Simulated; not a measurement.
# K2La2Ti2O8, PBE: a self-consistent calculation at fixed positions

Program: an electronic-structure code (development build), plane waves with its own PAW datasets. The cell matches entry 2229871 of the Crystallography Open Database, at 1.018 times its volume per atom.

## Input

Lengths are in Å, energies in eV and positions fractional. Keys for the starting density, mixing and convergence are left out.

```yaml
crystal:
  lattice:
    - [3.86410981, 0.0, 0.0]
    - [0.0, 3.86410981, 0.0]
    - [0.0, 0.0, 13.54860072]
  atoms:
    - { symbol: K, position: [0.25, 0.25, 0.595] }
    - { symbol: K, position: [0.75, 0.75, 0.405] }
    - { symbol: La, position: [0.25, 0.25, 0.89446] }
    - { symbol: La, position: [0.75, 0.75, 0.10554] }
    - { symbol: Ti, position: [0.75, 0.75, 0.74203] }
    - { symbol: Ti, position: [0.25, 0.25, 0.25797] }
    - { symbol: O, position: [0.75, 0.25, 0.7723] }
    - { symbol: O, position: [0.25, 0.75, 0.7723] }
    - { symbol: O, position: [0.25, 0.75, 0.2277] }
    - { symbol: O, position: [0.75, 0.25, 0.2277] }
    - { symbol: O, position: [0.25, 0.25, 0.3897] }
    - { symbol: O, position: [0.75, 0.75, 0.6103] }
    - { symbol: O, position: [0.25, 0.25, 0.0681] }
    - { symbol: O, position: [0.75, 0.75, 0.9319] }
kpoints:
  mp_grid: { grid: [5, 5, 2], shift: [0.5, 0.5, 0.0] }
magnetization:
  spin_polarized: false
scf:
  occupations: { method: fermi_dirac }
hamiltonian:
  pseudopotentials: { kind: paw }
  xc: pbe
total_charge: -1
basis:
  ecutwfc: 420
```

## Result

- Free energy: -25125.3054 eV per cell, -1794.6647 eV per atom (its zero depends on the PAW datasets)
- Energy extrapolated to zero smearing: -25125.2694 eV per cell
- Valence electrons: 113
- k-points at the start of the run: 12
- Spin: not polarised

Electrons near each atom are the smooth valence density's integral over a sphere (radii in Å: K 1.40, La 1.40, Ti 1.40, O 0.95). The spheres may overlap, only waves up to 11 Å⁻¹ are summed, and the values aren't ionic charges.

| Atom | Electrons |
|---|---|
| K 1 | 7.91 |
| K 2 | 7.91 |
| La 3 | 8.29 |
| La 4 | 8.29 |
| Ti 5 | 12.13 |
| Ti 6 | 12.13 |
| O 7 | 5.76 |
| O 8 | 5.76 |
| O 9 | 5.76 |
| O 10 | 5.76 |
| O 11 | 5.70 |
| O 12 | 5.70 |
| O 13 | 5.63 |
| O 14 | 5.63 |

Long-wave Fourier components of the smooth valence density, as its integral over the cell times exp(-iG·r), in electrons:

| h k l | d, Å | Re | Im |
|---|---|---|---|
| 0 0 1 | 13.549 | 5.86 | 0.00 |
| 0 0 2 | 6.774 | -23.6 | 0.00 |
| 0 0 3 | 4.516 | -0.12 | 0.00 |
| 0 1 1 | 3.716 | -13.9 | 0.00 |
| 0 1 -1 | 3.716 | 13.9 | 0.00 |
| 1 0 1 | 3.716 | -13.9 | 0.00 |
| 1 0 -1 | 3.716 | 13.9 | 0.00 |
| 0 0 4 | 3.387 | 4.61 | 0.00 |
| 0 1 2 | 3.357 | 2.90 | 0.00 |
| 0 1 -2 | 3.357 | -2.90 | 0.00 |
| 1 0 2 | 3.357 | 2.90 | 0.00 |
| 1 0 -2 | 3.357 | -2.90 | 0.00 |
| 0 1 3 | 2.936 | 14.4 | 0.00 |
| 0 1 -3 | 2.936 | -14.4 | 0.00 |

This state isn't known to be the ground state.
